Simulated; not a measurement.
# Bi2TbIO4, r2SCAN +U: a self-consistent calculation at fixed positions

Program: an electronic-structure code (development build), plane waves with its own PAW datasets. The cell is a known structure type with other elements put in, then strained and with its atoms displaced. It was generated, and needn't be a real material.

## Input

Lengths are in Å, energies in eV and positions fractional. Keys for the starting density, mixing and convergence are left out.

```yaml
crystal:
  lattice:
    - [3.90428, 0.001148, 0.021676]
    - [0.001148, 4.086679, 0.009717]
    - [0.052613, 0.023585, 9.766831]
  atoms:
    - { symbol: Bi, position: [0.476615, 0.470225, 0.740948] }
    - { symbol: Bi, position: [0.459829, 0.520333, 0.259651] }
    - { symbol: Tb, position: [0.978863, 0.012206, 0.001651] }
    - { symbol: I, position: [0.011739, 0.006169, 0.498314] }
    - { symbol: O, position: [0.526038, 0.982319, 0.838958] }
    - { symbol: O, position: [0.026297, 0.485114, 0.823572] }
    - { symbol: O, position: [0.543528, 0.995121, 0.141716] }
    - { symbol: O, position: [0.002442, 0.513839, 0.13884] }
kpoints:
  mp_grid: { grid: [5, 5, 2], shift: [0.5, 0.5, 0.0] }
magnetization:
  spin_polarized: false
scf:
  occupations: { method: fermi_dirac }
hamiltonian:
  pseudopotentials: { kind: paw }
  xc: r2scan
  hubbard:
    projectors: all-electron-ortho-atomic
    sites: [{ species: Tb, l: f, u_eff: 6.16 }]
basis:
  ecutwfc: 500
```

## Result

- Free energy: -44579.8554 eV per cell, -5572.4819 eV per atom (its zero depends on the PAW datasets)
- Energy extrapolated to zero smearing: -44579.8554 eV per cell
- Valence electrons: 90
- k-points at the start of the run: 26
- Spin: not polarised

Electrons near each atom are the smooth valence density's integral over a sphere (radii in Å: Bi 1.40, Tb 1.40, I 1.40, O 0.95). The spheres may overlap, only waves up to 11 Å⁻¹ are summed, and the values aren't ionic charges.

| Atom | Electrons |
|---|---|
| Bi 1 | 12.94 |
| Bi 2 | 12.61 |
| Tb 3 | 16.63 |
| I 4 | 15.12 |
| O 5 | 5.69 |
| O 6 | 5.79 |
| O 7 | 5.70 |
| O 8 | 5.70 |

Eigenvalues of the Hubbard occupation matrices (for one spin):

- Tb 3 4f: 0.01 0.01 0.02 1.00 1.00 1.00 1.00

Long-wave Fourier components of the smooth valence density, as its integral over the cell times exp(-iG·r), in electrons:

| h k l | d, Å | Re | Im |
|---|---|---|---|
| 0 0 1 | 9.766 | 13.3 | 0.88 |
| 0 0 2 | 4.883 | -1.33 | -1.40 |
| 0 1 0 | 4.087 | 6.65 | -1.44 |
| 1 0 0 | 3.904 | 6.78 | -1.61 |
| 0 1 1 | 3.776 | 6.28 | -0.58 |
| 0 1 -1 | 3.764 | -0.43 | 0.50 |
| 1 0 1 | 3.639 | 2.29 | 3.33 |
| 1 0 -1 | 3.612 | 2.12 | 3.96 |
| 0 0 3 | 3.255 | -13.5 | -5.74 |
| 0 1 2 | 3.141 | 39.2 | -0.43 |
| 0 1 -2 | 3.127 | 38.8 | -1.34 |
| 1 0 2 | 3.066 | 38.1 | 3.05 |
| 1 0 -2 | 3.033 | 35.2 | 4.30 |
| 1 1 0 | 2.824 | 17.3 | 4.88 |

This state isn't known to be the ground state.
